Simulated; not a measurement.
# Mn2Ge2, PBE: a self-consistent calculation at fixed positions

Program: an electronic-structure code (development build), plane waves with its own PAW datasets. The cell is a slab in vacuum. It was generated, and needn't be a real material.

## Input

Lengths are in Å, energies in eV and positions fractional. Keys for the starting density, mixing and convergence are left out.

```yaml
crystal:
  lattice:
    - [3.793959, 0.0, 0.0]
    - [-1.896912, 3.282062, 0.0]
    - [0.0, 0.0, 18.012967]
  atoms:
    - { symbol: Mn, position: [0.997332, 1.2e-05, 0.283585] }
    - { symbol: Mn, position: [0.024164, 0.07841, 0.105636] }
    - { symbol: Ge, position: [0.320554, 0.709866, 0.048673] }
    - { symbol: Ge, position: [0.708488, 0.371974, 0.192809] }
kpoints:
  mp_grid: { grid: [6, 6, 1], shift: [0.0, 0.0, 0.0] }
magnetization:
  spin_polarized: false
scf:
  occupations: { method: fermi_dirac }
  lower_state_search: "off"
hamiltonian:
  pseudopotentials: { kind: paw }
  xc: pbe
basis:
  ecutwfc: 420
```

## Result

- Free energy: -16381.8977 eV per cell, -4095.4744 eV per atom (its zero depends on the PAW datasets)
- Energy extrapolated to zero smearing: -16381.7009 eV per cell
- Valence electrons: 58
- k-points at the start of the run: 20
- Spin: not polarised

Electrons near each atom are the smooth valence density's integral over a sphere (radii in Å: Mn 1.40, Ge 1.40). The spheres may overlap, only waves up to 11 Å⁻¹ are summed, and the values aren't ionic charges.

| Atom | Electrons |
|---|---|
| Mn 1 | 13.89 |
| Mn 2 | 14.52 |
| Ge 3 | 12.90 |
| Ge 4 | 12.78 |

Long-wave Fourier components of the smooth valence density, as its integral over the cell times exp(-iG·r), in electrons:

| h k l | d, Å | Re | Im |
|---|---|---|---|
| 0 0 1 | 18.013 | 26.6 | -40.7 |
| 0 0 2 | 9.007 | -8.73 | -24.5 |
| 0 0 3 | 6.004 | -1.01 | -5.41 |
| 0 0 4 | 4.503 | 2.87 | -14.6 |
| 0 0 5 | 3.603 | -10.5 | -12.1 |
| 1 0 0 | 3.285 | 14.7 | -0.81 |
| 1 -1 0 | 3.285 | 8.18 | 1.67 |
| 0 1 0 | 3.282 | 10.9 | -2.74 |
| 1 0 1 | 3.232 | 6.79 | -19.9 |
| 1 0 -1 | 3.232 | -4.20 | 6.85 |
| 1 -1 1 | 3.231 | -6.90 | -3.68 |
| 1 -1 -1 | 3.231 | 0.41 | 15.5 |
| 0 1 1 | 3.229 | -6.46 | -6.51 |
| 0 1 -1 | 3.229 | 7.51 | 11.7 |

This state isn't known to be the ground state.
